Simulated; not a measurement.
# W2N4, a composed functional: a self-consistent calculation at fixed positions

Program: an electronic-structure code (development build), plane waves with its own PAW datasets. The cell is strained, with displaced atoms. It was generated, and needn't be a real material.

## Input

Lengths are in Å, energies in eV and positions fractional. Keys for the starting density, mixing and convergence are left out.

```yaml
crystal:
  lattice:
    - [4.483761, 2.504774, 0.04054]
    - [-1.48477, 2.487771, -0.080109]
    - [1.608697, 0.72583, 5.576213]
  atoms:
    - { symbol: W, position: [0.003968, 0.0043, 0.996356] }
    - { symbol: W, position: [0.501114, 0.482294, 0.002969] }
    - { symbol: "N", position: [0.325564, 0.507874, 0.519696] }
    - { symbol: "N", position: [0.813331, 0.990567, 0.534774] }
    - { symbol: "N", position: [0.170986, 0.004806, 0.467114] }
    - { symbol: "N", position: [0.684322, 0.502618, 0.466692] }
kpoints:
  mp_grid: { grid: [4, 6, 3], shift: [0.5, 0.0, 0.0] }
magnetization:
  spin_polarized: false
scf:
  occupations: { method: fermi_dirac, width: 0.0589 }
  lower_state_search: "off"
hamiltonian:
  pseudopotentials: { kind: paw }
  xc: { exchange: r2scan, correlation: pbe }
basis:
  ecutwfc: 500
```

## Result

- Free energy: -22310.4351 eV per cell, -3718.4059 eV per atom (its zero depends on the PAW datasets)
- Energy extrapolated to zero smearing: -22310.4116 eV per cell
- Valence electrons: 48
- k-points at the start of the run: 36
- Spin: not polarised

Electrons near each atom are the smooth valence density's integral over a sphere (radii in Å: W 1.40, N 1.02). The spheres may overlap, only waves up to 11 Å⁻¹ are summed, and the values aren't ionic charges.

| Atom | Electrons |
|---|---|
| W 1 | 11.98 |
| W 2 | 11.98 |
| N 3 | 4.57 |
| N 4 | 4.63 |
| N 5 | 4.57 |
| N 6 | 4.62 |

Long-wave Fourier components of the smooth valence density, as its integral over the cell times exp(-iG·r), in electrons:

| h k l | d, Å | Re | Im |
|---|---|---|---|
| 0 0 1 | 5.556 | 5.56 | -0.27 |
| 1 0 0 | 4.886 | 0.01 | 0.08 |
| 1 0 1 | 4.400 | -0.30 | 0.08 |
| 1 0 -1 | 3.212 | 0.27 | -0.69 |
| 0 1 0 | 2.893 | 0.02 | -0.69 |
| 1 0 2 | 2.815 | 0.40 | 0.39 |
| 0 0 2 | 2.778 | 24.6 | 0.48 |
| 0 1 -1 | 2.625 | 0.16 | -1.65 |
| 2 0 1 | 2.542 | 16.4 | -0.17 |
| 0 1 1 | 2.510 | 0.02 | -0.53 |
| 1 -1 0 | 2.501 | 15.8 | -0.54 |
| 1 -1 1 | 2.478 | 4.38 | -0.86 |
| 1 1 0 | 2.478 | 15.3 | 0.27 |
| 2 0 0 | 2.443 | 4.10 | -0.46 |

This state isn't known to be the ground state.
